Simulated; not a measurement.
# Li15Cl16, PBE: a self-consistent calculation at fixed positions

Program: an electronic-structure code (development build), plane waves with its own PAW datasets. The cell is a crystal's, with a point defect. It was generated, and needn't be a real material.

## Input

Lengths are in Å, energies in eV and positions fractional. Keys for the starting density, mixing and convergence are left out.

```yaml
crystal:
  lattice:
    - [-5.19509111, 5.19509111, 5.19509111]
    - [5.19509111, -5.19509111, 5.19509111]
    - [5.19509111, 5.19509111, -5.19509111]
  atoms:
    - { symbol: Li, position: [0.0, 0.25, 0.75] }
    - { symbol: Li, position: [0.0, 0.5, 0.5] }
    - { symbol: Li, position: [0.0, 0.75, 0.25] }
    - { symbol: Li, position: [0.25, 0.0, 0.75] }
    - { symbol: Li, position: [0.25, 0.25, 0.5] }
    - { symbol: Li, position: [0.25, 0.5, 0.25] }
    - { symbol: Li, position: [0.25, 0.75, 0.0] }
    - { symbol: Li, position: [0.5, 0.0, 0.5] }
    - { symbol: Li, position: [0.5, 0.25, 0.25] }
    - { symbol: Li, position: [0.5, 0.5, 0.0] }
    - { symbol: Li, position: [0.5, 0.75, 0.75] }
    - { symbol: Li, position: [0.75, 0.0, 0.25] }
    - { symbol: Li, position: [0.75, 0.25, 0.0] }
    - { symbol: Li, position: [0.75, 0.5, 0.75] }
    - { symbol: Li, position: [0.75, 0.75, 0.5] }
    - { symbol: Cl, position: [0.5, 0.5, 0.5] }
    - { symbol: Cl, position: [0.5, 0.75, 0.25] }
    - { symbol: Cl, position: [0.5, 0.0, 0.0] }
    - { symbol: Cl, position: [0.5, 0.25, 0.75] }
    - { symbol: Cl, position: [0.75, 0.5, 0.25] }
    - { symbol: Cl, position: [0.75, 0.75, 0.0], spin: 0.1667 }
    - { symbol: Cl, position: [0.75, 0.0, 0.75], spin: 0.1667 }
    - { symbol: Cl, position: [0.75, 0.25, 0.5] }
    - { symbol: Cl, position: [0.0, 0.5, 0.0] }
    - { symbol: Cl, position: [0.0, 0.75, 0.75], spin: 0.1667 }
    - { symbol: Cl, position: [0.0, 0.0, 0.5] }
    - { symbol: Cl, position: [0.0, 0.25, 0.25], spin: 0.1667 }
    - { symbol: Cl, position: [0.25, 0.5, 0.75] }
    - { symbol: Cl, position: [0.25, 0.75, 0.5] }
    - { symbol: Cl, position: [0.25, 0.0, 0.25], spin: 0.1667 }
    - { symbol: Cl, position: [0.25, 0.25, 0.0], spin: 0.1667 }
kpoints:
  mp_grid: { grid: [3, 3, 3], shift: [0.0, 0.0, 0.0] }
magnetization:
  spin_polarized: true
scf:
  occupations: { method: gaussian, width: 0.0911 }
hamiltonian:
  pseudopotentials: { kind: paw }
  xc: pbe
basis:
  ecutwfc: 420
```

## Result

- Free energy: -20395.7896 eV per cell, -657.9287 eV per atom (its zero depends on the PAW datasets)
- Energy extrapolated to zero smearing: -20395.7561 eV per cell
- Valence electrons: 157
- k-points at the start of the run: 4
- Spin: collinear, with every site's spin moment under 0.01 μB

Electrons near each atom are the smooth valence density's integral over a sphere (radii in Å: Li 1.40, Cl 1.28). The spheres may overlap, only waves up to 11 Å⁻¹ are summed, and the values aren't ionic charges.

| Atom | Electrons |
|---|---|
| Li 1 | 2.58 |
| Li 2 | 2.59 |
| Li 3 | 2.58 |
| Li 4 | 2.58 |
| Li 5 | 2.58 |
| Li 6 | 2.58 |
| Li 7 | 2.58 |
| Li 8 | 2.59 |
| Li 9 | 2.58 |
| Li 10 | 2.59 |
| Li 11 | 2.58 |
| Li 12 | 2.58 |
| Li 13 | 2.58 |
| Li 14 | 2.58 |
| Li 15 | 2.58 |
| Cl 16 | 6.25 |
| Cl 17 | 6.25 |
| Cl 18 | 6.25 |
| Cl 19 | 6.25 |
| Cl 20 | 6.25 |
| Cl 21 | 6.20 |
| Cl 22 | 6.20 |
| Cl 23 | 6.25 |
| Cl 24 | 6.25 |
| Cl 25 | 6.20 |
| Cl 26 | 6.25 |
| Cl 27 | 6.20 |
| Cl 28 | 6.25 |
| Cl 29 | 6.25 |
| Cl 30 | 6.20 |
| Cl 31 | 6.20 |

Long-wave Fourier components of the smooth valence density, as its integral over the cell times exp(-iG·r), in electrons:

| h k l | d, Å | Re | Im |
|---|---|---|---|
| 0 0 1 | 7.347 | -2.53 | 0.00 |
| 0 1 0 | 7.347 | -2.53 | 0.00 |
| 0 1 -1 | 7.347 | -2.53 | 0.00 |
| 1 0 0 | 7.347 | -2.53 | 0.00 |
| 1 0 -1 | 7.347 | -2.53 | 0.00 |
| 1 -1 0 | 7.347 | -2.53 | 0.00 |
| 1 1 -1 | 5.195 | -2.24 | 0.00 |
| 1 -1 1 | 5.195 | -2.24 | 0.00 |
| 1 -1 -1 | 5.195 | -2.24 | 0.00 |
| 0 1 1 | 4.242 | -2.14 | 0.00 |
| 0 1 -2 | 4.242 | -2.14 | 0.00 |
| 0 2 -1 | 4.242 | -2.14 | 0.00 |
| 1 0 1 | 4.242 | -2.14 | 0.00 |
| 1 0 -2 | 4.242 | -2.14 | 0.00 |

This state isn't known to be the ground state.
